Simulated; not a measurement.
# NaBa2O6Ni, a composed functional: a self-consistent calculation at fixed positions

Program: an electronic-structure code (development build), plane waves with its own PAW datasets. The cell is a crystal's, with a point defect. It was generated, and needn't be a real material.

## Input

Lengths are in Å, energies in eV and positions fractional. Keys for the starting density, mixing and convergence are left out.

```yaml
crystal:
  lattice:
    - [-0.003846, 4.187524, 4.187098]
    - [4.094479, 0.092929, 4.090323]
    - [4.164093, 4.160362, 0.023316]
  atoms:
    - { symbol: Na, position: [0.50294, 0.505868, 0.519634] }
    - { symbol: Ba, position: [0.286295, 0.247359, 0.252213] }
    - { symbol: Ba, position: [0.784085, 0.740237, 0.743241] }
    - { symbol: O, position: [0.008066, 0.961676, 0.012615] }
    - { symbol: O, position: [0.775503, 0.247352, 0.193063] }
    - { symbol: O, position: [0.230049, 0.746393, 0.256069] }
    - { symbol: O, position: [0.235894, 0.761462, 0.796382] }
    - { symbol: O, position: [0.732469, 0.218895, 0.793219] }
    - { symbol: Ni, position: [0.219883, 0.21595, 0.806163] }
    - { symbol: O, position: [0.777804, 0.81575, 0.18112] }
kpoints:
  mp_grid: { grid: [4, 4, 4], shift: [0.0, 0.5, 0.0] }
magnetization:
  spin_polarized: false
scf:
  occupations: { method: fermi_dirac, width: 0.118 }
  lower_state_search: "off"
hamiltonian:
  pseudopotentials: { kind: paw }
  xc: { exchange: rpw86, correlation: none }
basis:
  ecutwfc: 420
```

## Result

- Free energy: -22544.0515 eV per cell, -2254.4052 eV per atom (its zero depends on the PAW datasets)
- Energy extrapolated to zero smearing: -22543.8646 eV per cell
- Valence electrons: 83
- k-points at the start of the run: 32
- Spin: not polarised

Electrons near each atom are the smooth valence density's integral over a sphere (radii in Å: Na 1.40, Ba 1.40, O 0.95, Ni 1.38). The spheres may overlap, only waves up to 11 Å⁻¹ are summed, and the values aren't ionic charges.

| Atom | Electrons |
|---|---|
| Na 1 | 8.73 |
| Ba 2 | 7.41 |
| Ba 3 | 7.41 |
| O 4 | 5.39 |
| O 5 | 5.47 |
| O 6 | 5.46 |
| O 7 | 5.50 |
| O 8 | 5.47 |
| Ni 9 | 17.44 |
| O 10 | 5.51 |

Long-wave Fourier components of the smooth valence density, as its integral over the cell times exp(-iG·r), in electrons:

| h k l | d, Å | Re | Im |
|---|---|---|---|
| 1 0 0 | 4.816 | 2.61 | -10.4 |
| 1 1 1 | 4.810 | 2.77 | -8.79 |
| 0 0 1 | 4.774 | 9.47 | 10.4 |
| 0 1 0 | 4.667 | 3.78 | -9.02 |
| 0 1 1 | 4.130 | 22.2 | -3.55 |
| 1 0 1 | 4.126 | 21.3 | -0.29 |
| 1 1 0 | 4.125 | 3.72 | 0.97 |
| 2 1 1 | 2.961 | -0.62 | -7.71 |
| 1 0 -1 | 2.946 | 2.27 | -2.30 |
| 1 1 2 | 2.943 | 17.7 | -5.01 |
| 1 -1 0 | 2.895 | 16.8 | -2.00 |
| 1 2 1 | 2.893 | 0.08 | 0.03 |
| 0 1 -1 | 2.875 | 2.46 | -4.75 |
| 2 1 0 | 2.517 | -11.0 | 7.96 |

This state isn't known to be the ground state.
